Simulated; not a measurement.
# Ga2Si2Br6, r2SCAN: a self-consistent calculation at fixed positions

Program: an electronic-structure code (development build), plane waves with its own PAW datasets. The cell is a known structure type with other elements put in, at an estimated volume. It was generated, and needn't be a real material.

## Input

Lengths are in Å, energies in eV and positions fractional. Keys for the starting density, mixing and convergence are left out.

```yaml
crystal:
  lattice:
    - [3.226428, 5.588328, 0.0]
    - [-3.226428, 5.588328, 0.0]
    - [0.0, -3.725552, 6.681755]
  atoms:
    - { symbol: Ga, position: [0.0, 0.0, 0.0] }
    - { symbol: Ga, position: [0.5, 0.5, 0.5] }
    - { symbol: Si, position: [0.25, 0.25, 0.75] }
    - { symbol: Si, position: [0.75, 0.75, 0.25] }
    - { symbol: Br, position: [0.55172, 0.94828, 0.75] }
    - { symbol: Br, position: [0.25, 0.55172, 0.75] }
    - { symbol: Br, position: [0.94828, 0.25, 0.75] }
    - { symbol: Br, position: [0.44828, 0.05172, 0.25] }
    - { symbol: Br, position: [0.75, 0.44828, 0.25] }
    - { symbol: Br, position: [0.05172, 0.75, 0.25] }
kpoints:
  mp_grid: { grid: [4, 4, 3], shift: [0.0, 0.0, 0.0] }
magnetization:
  spin_polarized: false
scf:
  occupations: { method: fermi_dirac }
  lower_state_search: "off"
hamiltonian:
  pseudopotentials: { kind: paw }
  xc: r2scan
basis:
  ecutwfc: 500
```

## Result

- Free energy: -25606.6104 eV per cell, -2560.6610 eV per atom (its zero depends on the PAW datasets)
- Energy extrapolated to zero smearing: -25606.5353 eV per cell
- Valence electrons: 76
- k-points at the start of the run: 17
- Spin: not polarised

Electrons near each atom are the smooth valence density's integral over a sphere (radii in Å: Ga 1.40, Si 1.40, Br 1.40). The spheres may overlap, only waves up to 11 Å⁻¹ are summed, and the values aren't ionic charges.

| Atom | Electrons |
|---|---|
| Ga 1 | 11.82 |
| Ga 2 | 11.82 |
| Si 3 | 5.09 |
| Si 4 | 5.09 |
| Br 5 | 6.42 |
| Br 6 | 6.42 |
| Br 7 | 6.42 |
| Br 8 | 6.42 |
| Br 9 | 6.42 |
| Br 10 | 6.42 |

Long-wave Fourier components of the smooth valence density, as its integral over the cell times exp(-iG·r), in electrons:

| h k l | d, Å | Re | Im |
|---|---|---|---|
| 0 1 -1 | 4.881 | 13.5 | 0.00 |
| 1 0 -1 | 4.881 | 13.5 | 0.00 |
| 1 1 0 | 4.881 | 13.5 | 0.00 |
| 1 1 -2 | 3.731 | 26.3 | 0.00 |
| 0 1 1 | 3.731 | 26.3 | 0.00 |
| 1 0 1 | 3.731 | 26.3 | 0.00 |
| 0 0 2 | 3.341 | -3.16 | 0.00 |
| 1 -1 0 | 3.226 | 12.4 | 0.00 |
| 1 2 -1 | 3.226 | 12.4 | 0.00 |
| 2 1 -1 | 3.226 | 12.4 | 0.00 |
| 1 -1 1 | 2.905 | -13.5 | 0.00 |
| 1 -1 -1 | 2.905 | 13.5 | 0.00 |
| 1 2 0 | 2.905 | -13.5 | 0.00 |
| 1 2 -2 | 2.905 | 13.5 | 0.00 |

This state isn't known to be the ground state.
